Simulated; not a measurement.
# Sm2O2, r2SCAN: a self-consistent calculation at fixed positions

Program: an electronic-structure code (development build), plane waves with its own PAW datasets. The cell matches entry 9008717 of the Crystallography Open Database, at 1.012 times its volume per atom.

## Input

Lengths are in Å, energies in eV and positions fractional. Keys for the starting density, mixing and convergence are left out.

```yaml
crystal:
  lattice:
    - [2.50428121, 5.00856242, 2.50428121]
    - [2.50428121, 0.0, 2.50428121]
    - [-2.50428121, 0.0, 2.50428121]
  atoms:
    - { symbol: Sm, position: [0.0, 0.0, 0.0], spin: 5.0 }
    - { symbol: Sm, position: [0.5, 0.0, 0.5], spin: 5.0 }
    - { symbol: O, position: [0.0, 0.5, 0.5] }
    - { symbol: O, position: [0.5, 0.5, 0.0] }
kpoints:
  mp_grid: { grid: [4, 6, 5], shift: [0.5, 0.0, 0.5] }
magnetization:
  spin_polarized: true
scf:
  occupations: { method: fermi_dirac }
hamiltonian:
  pseudopotentials: { kind: paw }
  xc: r2scan
basis:
  ecutwfc: 500
```

## Result

- Free energy: -17660.7120 eV per cell, -4415.1780 eV per atom (its zero depends on the PAW datasets)
- Energy extrapolated to zero smearing: -17660.6403 eV per cell
- Valence electrons: 44
- k-points at the start of the run: 60 (the crystal's symmetry wasn't imposed)
- Spin: collinear
- Total spin moment of the cell: about 11.7 μB

Electrons near each atom are the smooth valence density's integral over a sphere (radii in Å: Sm 1.40, O 0.95). The spheres may overlap, only waves up to 11 Å⁻¹ are summed, and the values aren't ionic charges. The spin moments are the program's own, from other spheres that don't overlap.

| Atom | Electrons | Spin moment, μB |
|---|---|---|
| Sm 1 | 13.88 | 5.51 |
| Sm 2 | 13.88 | 5.51 |
| O 3 | 5.70 | -0.07 |
| O 4 | 5.69 | -0.08 |

Long-wave Fourier components of the smooth valence density, as its integral over the cell times exp(-iG·r), in electrons:

| h k l | d, Å | Re | Im |
|---|---|---|---|
| 0 1 0 | 2.892 | 8.09 | 0.00 |
| 1 0 1 | 2.892 | 8.09 | 0.00 |
| 1 0 -1 | 2.892 | 8.09 | 0.00 |
| 2 1 0 | 2.892 | 8.08 | 0.00 |
| 1 1 1 | 2.504 | 22.4 | 0.00 |
| 1 1 -1 | 2.504 | 22.4 | 0.00 |
| 2 0 0 | 2.504 | 22.5 | 0.00 |
| 1 -1 0 | 2.045 | -0.03 | 0.00 |
| 3 1 0 | 2.045 | -0.02 | 0.00 |
| 0 0 2 | 1.771 | 13.0 | 0.00 |
| 1 -1 1 | 1.771 | 13.1 | 0.00 |
| 1 -1 -1 | 1.771 | 13.1 | 0.00 |
| 2 2 0 | 1.771 | 13.1 | 0.00 |
| 3 1 1 | 1.771 | 13.1 | 0.00 |

This state isn't known to be the ground state. An open f shell has many self-consistent states, and a run often ends in a higher one.
